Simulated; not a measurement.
# ICsHg2, r2SCAN: a self-consistent calculation at fixed positions

Program: an electronic-structure code (development build), plane waves with its own PAW datasets. The cell is a known structure type with other elements put in, then strained and with its atoms displaced. It was generated, and needn't be a real material.

## Input

Lengths are in Å, energies in eV and positions fractional. Keys for the starting density, mixing and convergence are left out.

```yaml
crystal:
  lattice:
    - [5.575515, -0.052332, -0.085595]
    - [1.796166, 5.228287, 0.040932]
    - [1.755035, 1.354293, 5.026147]
  atoms:
    - { symbol: I, position: [0.498924, 0.492462, 0.512052] }
    - { symbol: Cs, position: [0.99585, 0.998644, 0.010688] }
    - { symbol: Hg, position: [0.294312, 0.301528, 0.285596] }
    - { symbol: Hg, position: [0.70853, 0.701692, 0.711029] }
kpoints:
  mp_grid: { grid: [4, 4, 4], shift: [0.0, 0.5, 0.0] }
magnetization:
  spin_polarized: false
scf:
  occupations: { method: fermi_dirac }
  lower_state_search: "off"
hamiltonian:
  pseudopotentials: { kind: paw }
  xc: r2scan
basis:
  ecutwfc: 500
```

## Result

- Free energy: -40870.1095 eV per cell, -10217.5274 eV per atom (its zero depends on the PAW datasets)
- Energy extrapolated to zero smearing: -40870.1076 eV per cell
- Valence electrons: 66
- k-points at the start of the run: 32
- Spin: not polarised

Electrons near each atom are the smooth valence density's integral over a sphere (radii in Å: I 1.40, Cs 1.40, Hg 1.40). The spheres may overlap, only waves up to 11 Å⁻¹ are summed, and the values aren't ionic charges.

| Atom | Electrons |
|---|---|
| I 1 | 15.31 |
| Cs 2 | 6.69 |
| Hg 3 | 18.70 |
| Hg 4 | 18.71 |

Long-wave Fourier components of the smooth valence density, as its integral over the cell times exp(-iG·r), in electrons:

| h k l | d, Å | Re | Im |
|---|---|---|---|
| 1 0 0 | 5.163 | -17.0 | 0.14 |
| 0 1 0 | 5.044 | -18.3 | -0.50 |
| 0 0 1 | 5.034 | -15.7 | 0.58 |
| 0 1 1 | 4.183 | -8.98 | -0.66 |
| 1 1 0 | 4.129 | -8.41 | 1.36 |
| 1 1 1 | 4.093 | 14.2 | -0.07 |
| 1 0 1 | 4.077 | -9.66 | -1.11 |
| 1 0 -1 | 3.266 | 41.2 | 0.69 |
| 1 -1 0 | 3.245 | 41.0 | -0.34 |
| 0 1 -1 | 3.156 | 39.9 | 0.99 |
| 1 -1 -1 | 2.777 | -13.3 | -0.06 |
| 1 1 -1 | 2.707 | -14.5 | -0.72 |
| 2 1 1 | 2.699 | 22.2 | -0.34 |
| 1 2 1 | 2.693 | 21.2 | -0.01 |

This state isn't known to be the ground state.
